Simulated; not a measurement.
# KRbI6Pt, r2SCAN50: a self-consistent calculation at fixed positions

Program: an electronic-structure code (development build), plane waves with its own PAW datasets. The cell is a crystal's, with a point defect. It was generated, and needn't be a real material.

## Input

Lengths are in Å, energies in eV and positions fractional. Keys for the starting density, mixing and convergence are left out.

```yaml
crystal:
  lattice:
    - [-0.029942, 5.741162, 5.492732]
    - [5.599888, -0.000106, 5.462896]
    - [5.636518, 5.747956, -0.036736]
  atoms:
    - { symbol: K, position: [0.258667, 0.271807, 0.206405] }
    - { symbol: Rb, position: [0.771934, 0.762594, 0.729981] }
    - { symbol: I, position: [0.222204, 0.249601, 0.768985] }
    - { symbol: I, position: [0.76386, 0.77647, 0.255577] }
    - { symbol: I, position: [0.737984, 0.213101, 0.262285] }
    - { symbol: I, position: [0.216244, 0.765107, 0.76934] }
    - { symbol: I, position: [0.241797, 0.730749, 0.252634] }
    - { symbol: I, position: [0.712359, 0.244215, 0.822403] }
    - { symbol: Pt, position: [0.01892, 0.022816, 0.974425] }
kpoints:
  mp_grid: { grid: [2, 2, 2], shift: [0, 0, 0] }
magnetization:
  spin_polarized: false
scf:
  occupations: { method: gaussian, width: 0.1822 }
hamiltonian:
  pseudopotentials: { kind: paw }
  xc: r2scan50
total_charge: -2
basis:
  ecutwfc: 500
```

## Result

The hybrid ran on the mesh above. Its free energy and density were then corrected to a 3×3×3 mesh, by adding the change that an r2SCAN run showed between the two meshes.

- Free energy: -62514.5639 eV per cell, -6946.0627 eV per atom (its zero depends on the PAW datasets)
- Valence electrons: 140
- k-points at the start of the run: 8
- Spin: not polarised

Electrons near each atom are the smooth valence density's integral over a sphere (radii in Å: K 1.40, Rb 1.40, I 1.40, Pt 1.40). The spheres may overlap, only waves up to 11 Å⁻¹ are summed, and the values aren't ionic charges.

| Atom | Electrons |
|---|---|
| K 1 | 7.80 |
| Rb 2 | 7.45 |
| I 3 | 15.36 |
| I 4 | 15.20 |
| I 5 | 15.22 |
| I 6 | 15.22 |
| I 7 | 15.23 |
| I 8 | 15.28 |
| Pt 9 | 17.29 |

Long-wave Fourier components of the smooth valence density, as its integral over the cell times exp(-iG·r), in electrons:

| h k l | d, Å | Re | Im |
|---|---|---|---|
| 0 0 1 | 6.523 | 25.2 | 0.73 |
| 1 0 0 | 6.513 | 19.6 | -2.14 |
| 0 1 0 | 6.465 | 21.4 | -2.47 |
| 1 1 1 | 6.465 | 28.3 | -1.59 |
| 1 0 1 | 5.745 | 30.7 | 2.10 |
| 0 1 1 | 5.633 | 29.4 | -9.13 |
| 1 1 0 | 5.496 | 29.3 | 12.3 |
| 1 1 2 | 4.024 | 1.56 | 3.88 |
| 1 -1 0 | 4.020 | 0.60 | 0.09 |
| 0 1 -1 | 3.974 | -0.18 | -11.1 |
| 2 1 1 | 3.969 | 0.07 | 0.60 |
| 1 0 -1 | 3.958 | -2.40 | -7.36 |
| 1 2 1 | 3.910 | 1.68 | -2.53 |
| 1 0 2 | 3.450 | 0.95 | 5.15 |

This state isn't known to be the ground state.
